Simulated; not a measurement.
# Nd2B4Ru6, PBE: a self-consistent calculation at fixed positions

Program: an electronic-structure code (development build), plane waves with its own PAW datasets. The cell matches entry 4331428 of the Crystallography Open Database, at 0.995 times its volume per atom.

## Input

Lengths are in Å, energies in eV and positions fractional. Keys for the starting density, mixing and convergence are left out.

```yaml
crystal:
  lattice:
    - [11.05744274, 0.0, 0.0]
    - [-2.76436069, 4.78801447, 0.0]
    - [0.0, 0.0, 3.0049569]
  atoms:
    - { symbol: Nd, position: [0.0, 0.0, 0.0], spin: 3.0 }
    - { symbol: Nd, position: [0.5, 0.0, 0.0], spin: 3.0 }
    - { symbol: B, position: [0.16665, 0.6667, 0.0] }
    - { symbol: B, position: [0.66665, 0.6667, 0.0] }
    - { symbol: B, position: [0.3333, 0.3333, 0.0] }
    - { symbol: B, position: [0.8333, 0.3333, 0.0] }
    - { symbol: Ru, position: [0.25, 0.0, 0.5], spin: 2.0 }
    - { symbol: Ru, position: [0.75, 0.0, 0.5], spin: 2.0 }
    - { symbol: Ru, position: [0.25, 0.5, 0.5], spin: 2.0 }
    - { symbol: Ru, position: [0.75, 0.5, 0.5], spin: 2.0 }
    - { symbol: Ru, position: [0.0, 0.5, 0.5], spin: 2.0 }
    - { symbol: Ru, position: [0.5, 0.5, 0.5], spin: 2.0 }
kpoints:
  mp_grid: { grid: [2, 4, 6], shift: [0.5, 0.0, 0.5] }
magnetization:
  spin_polarized: true
scf:
  occupations: { method: fermi_dirac }
hamiltonian:
  pseudopotentials: { kind: paw }
  xc: pbe
basis:
  ecutwfc: 420
```

## Result

- Free energy: -50562.9677 eV per cell, -4213.5806 eV per atom (its zero depends on the PAW datasets)
- Energy extrapolated to zero smearing: -50562.7227 eV per cell
- Valence electrons: 136
- k-points at the start of the run: 24 (the crystal's symmetry wasn't imposed)
- Spin: collinear
- Total spin moment of the cell: about 4.8 μB

Electrons near each atom are the smooth valence density's integral over a sphere (radii in Å: Nd 1.40, B 1.15, Ru 1.40). The spheres may overlap, only waves up to 11 Å⁻¹ are summed, and the values aren't ionic charges. The spin moments are the program's own, from other spheres that don't overlap.

| Atom | Electrons | Spin moment, μB |
|---|---|---|
| Nd 1 | 11.71 | 3.09 |
| Nd 2 | 11.71 | 3.09 |
| B 3 | 3.17 | 0.00 |
| B 4 | 3.17 | 0.00 |
| B 5 | 3.17 | 0.00 |
| B 6 | 3.17 | 0.00 |
| Ru 7 | 15.50 | -0.23 |
| Ru 8 | 15.50 | -0.23 |
| Ru 9 | 15.50 | -0.23 |
| Ru 10 | 15.50 | -0.23 |
| Ru 11 | 15.50 | -0.24 |
| Ru 12 | 15.50 | -0.24 |

Long-wave Fourier components of the smooth valence density, as its integral over the cell times exp(-iG·r), in electrons:

| h k l | d, Å | Re | Im |
|---|---|---|---|
| 0 1 0 | 4.788 | -10.2 | 0.00 |
| 2 -1 0 | 4.788 | -10.2 | 0.00 |
| 2 0 0 | 4.788 | -10.2 | 0.00 |
| 0 0 1 | 3.005 | -39.2 | 0.00 |
| 2 -2 0 | 2.764 | -1.62 | 0.00 |
| 2 1 0 | 2.764 | -1.63 | 0.00 |
| 4 -1 0 | 2.764 | -1.63 | 0.00 |
| 0 1 1 | 2.545 | 24.5 | 0.00 |
| 0 1 -1 | 2.545 | 24.5 | 0.00 |
| 2 -1 1 | 2.545 | 24.5 | 0.00 |
| 2 -1 -1 | 2.545 | 24.5 | 0.00 |
| 2 0 1 | 2.545 | 24.5 | 0.00 |
| 2 0 -1 | 2.545 | 24.5 | 0.00 |
| 0 2 0 | 2.394 | 52.5 | 0.00 |

This state isn't known to be the ground state. An open f shell has many self-consistent states, and a run often ends in a higher one.
